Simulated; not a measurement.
# Ca2Pd6O8, PBE: a self-consistent calculation at fixed positions

Program: an electronic-structure code (development build), plane waves with its own PAW datasets. The cell is strained, with displaced atoms. It was generated, and needn't be a real material.

## Input

Lengths are in Å, energies in eV and positions fractional. Keys for the starting density, mixing and convergence are left out.

```yaml
crystal:
  lattice:
    - [5.708683, 0.00491, 0.047214]
    - [0.00491, 5.670063, 0.173334]
    - [0.047214, 0.173334, 5.893693]
  atoms:
    - { symbol: Ca, position: [0.992589, 0.993084, 0.982474] }
    - { symbol: Ca, position: [0.499134, 0.500221, 0.497055] }
    - { symbol: Pd, position: [0.264881, 0.99495, 0.499058] }
    - { symbol: Pd, position: [0.500681, 0.750711, 0.005511] }
    - { symbol: Pd, position: [0.756206, 0.986125, 0.505434] }
    - { symbol: Pd, position: [0.502724, 0.249426, 0.994814] }
    - { symbol: Pd, position: [0.00335, 0.507482, 0.761081] }
    - { symbol: Pd, position: [0.004106, 0.504288, 0.247295] }
    - { symbol: O, position: [0.241802, 0.256967, 0.258655] }
    - { symbol: O, position: [0.242718, 0.751046, 0.75729] }
    - { symbol: O, position: [0.741212, 0.747949, 0.243831] }
    - { symbol: O, position: [0.758645, 0.244888, 0.755639] }
    - { symbol: O, position: [0.753392, 0.735321, 0.754093] }
    - { symbol: O, position: [0.761332, 0.250465, 0.241686] }
    - { symbol: O, position: [0.245068, 0.254087, 0.746394] }
    - { symbol: O, position: [0.2536, 0.746772, 0.23959] }
kpoints:
  mp_grid: { grid: [3, 3, 3], shift: [0.0, 0.0, 0.0] }
magnetization:
  spin_polarized: false
scf:
  occupations: { method: fermi_dirac }
  lower_state_search: "off"
hamiltonian:
  pseudopotentials: { kind: paw }
  xc: pbe
basis:
  ecutwfc: 420
```

## Result

- Free energy: -50008.3906 eV per cell, -3125.5244 eV per atom (its zero depends on the PAW datasets)
- Energy extrapolated to zero smearing: -50008.3433 eV per cell
- Valence electrons: 176
- k-points at the start of the run: 14
- Spin: not polarised

Electrons near each atom are the smooth valence density's integral over a sphere (radii in Å: Ca 1.40, Pd 1.40, O 0.95). The spheres may overlap, only waves up to 11 Å⁻¹ are summed, and the values aren't ionic charges.

| Atom | Electrons |
|---|---|
| Ca 1 | 8.63 |
| Ca 2 | 8.56 |
| Pd 3 | 17.53 |
| Pd 4 | 17.68 |
| Pd 5 | 17.48 |
| Pd 6 | 17.46 |
| Pd 7 | 17.86 |
| Pd 8 | 17.77 |
| O 9 | 5.68 |
| O 10 | 5.71 |
| O 11 | 5.69 |
| O 12 | 5.66 |
| O 13 | 5.74 |
| O 14 | 5.64 |
| O 15 | 5.66 |
| O 16 | 5.70 |

Long-wave Fourier components of the smooth valence density, as its integral over the cell times exp(-iG·r), in electrons:

| h k l | d, Å | Re | Im |
|---|---|---|---|
| 0 0 1 | 5.885 | 2.35 | 1.14 |
| 1 0 0 | 5.708 | 0.22 | -0.02 |
| 0 1 0 | 5.662 | -0.76 | 3.32 |
| 0 1 1 | 4.208 | -14.5 | 0.87 |
| 1 0 1 | 4.131 | -12.7 | 2.68 |
| 1 0 -1 | 4.065 | -11.3 | -0.28 |
| 1 1 0 | 4.022 | -15.3 | 1.28 |
| 1 -1 0 | 4.018 | -14.1 | 0.83 |
| 0 1 -1 | 3.963 | -15.5 | -1.81 |
| 1 1 1 | 3.407 | -0.72 | 1.19 |
| 1 -1 -1 | 3.368 | -4.31 | -0.69 |
| 1 -1 1 | 3.271 | -0.44 | 0.59 |
| 1 1 -1 | 3.240 | 3.27 | -0.04 |
| 0 0 2 | 2.942 | -0.64 | 1.77 |

This state isn't known to be the ground state.
